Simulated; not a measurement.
# O2Gd2S, a composed functional: a self-consistent calculation at fixed positions

Program: an electronic-structure code (development build), plane waves with its own PAW datasets. The cell is strained, with displaced atoms. It was generated, and needn't be a real material.

## Input

Lengths are in Å, energies in eV and positions fractional. Keys for the starting density, mixing and convergence are left out.

```yaml
crystal:
  lattice:
    - [2.070757, 3.580515, -0.109426]
    - [-1.822761, 3.437335, 0.022684]
    - [-0.228611, -0.086663, 6.768662]
  atoms:
    - { symbol: O, position: [0.328908, 0.313006, 0.367732], spin: 0.0 }
    - { symbol: O, position: [0.699086, 0.691661, 0.606189], spin: 0.0 }
    - { symbol: Gd, position: [0.617473, 0.741198, 0.265923], spin: 7.0 }
    - { symbol: Gd, position: [0.347345, 0.315712, 0.694875], spin: 7.0 }
    - { symbol: S, position: [0.894122, 0.051849, 0.994875], spin: 0.0 }
kpoints:
  mp_grid: { grid: [3, 3, 2], shift: [0, 0, 0] }
magnetization:
  spin_polarized: true
scf:
  occupations: { method: fermi_dirac }
  lower_state_search: full
hamiltonian:
  pseudopotentials: { kind: paw }
  xc:
    exchange: hjs_pbesol
    correlation: pbesol
    exx: { coeff: 0.323, omega: 0.207 }
basis:
  ecutwfc: 420
```

## Result

The hybrid ran on the mesh above. Its free energy and density were then corrected to a 5×6×3 mesh, by adding the change that a PBEsol run showed between the two meshes.

- Free energy: -20562.7517 eV per cell, -4112.5503 eV per atom (its zero depends on the PAW datasets)
- Valence electrons: 54
- k-points at the start of the run: 10
- Spin: collinear
- Total spin moment of the cell: about 0.0 μB

Electrons near each atom are the smooth valence density's integral over a sphere (radii in Å: O 0.95, Gd 1.40, S 1.32). The spheres may overlap, only waves up to 11 Å⁻¹ are summed, and the values aren't ionic charges. The spin moments are the program's own, from other spheres that don't overlap.

| Atom | Electrons | Spin moment, μB |
|---|---|---|
| O 1 | 5.79 | 0.01 |
| O 2 | 5.74 | -0.02 |
| Gd 3 | 15.78 | -6.76 |
| Gd 4 | 15.74 | 6.84 |
| S 5 | 5.42 | 0.00 |

Long-wave Fourier components of the smooth valence density, as the integral over the cell of the density times exp(-iG·r), in electrons:

| h k l | d, Å | Re | Im |
|---|---|---|---|
| 0 0 1 | 6.756 | -10.0 | -1.40 |
| 1 1 0 | 3.501 | -17.4 | 2.82 |
| 1 0 0 | 3.500 | -16.7 | 0.84 |
| 0 0 2 | 3.378 | -16.0 | -4.69 |
| 0 1 0 | 3.296 | -5.88 | -0.04 |
| 1 0 -1 | 3.202 | -1.66 | 0.48 |
| 1 1 -1 | 3.136 | 22.8 | -2.95 |
| 1 1 1 | 3.082 | -2.17 | 0.07 |
| 1 0 1 | 3.022 | 16.9 | 6.06 |
| 0 1 1 | 3.018 | 20.2 | -2.17 |
| 0 1 -1 | 2.910 | -6.83 | 3.73 |
| 1 0 -2 | 2.521 | 10.2 | 0.75 |
| 1 1 -2 | 2.458 | 9.29 | -1.79 |
| 0 1 2 | 2.416 | 4.89 | 0.39 |

This state isn't known to be the ground state. The atoms' spin moments are those before the correction to the finer mesh.
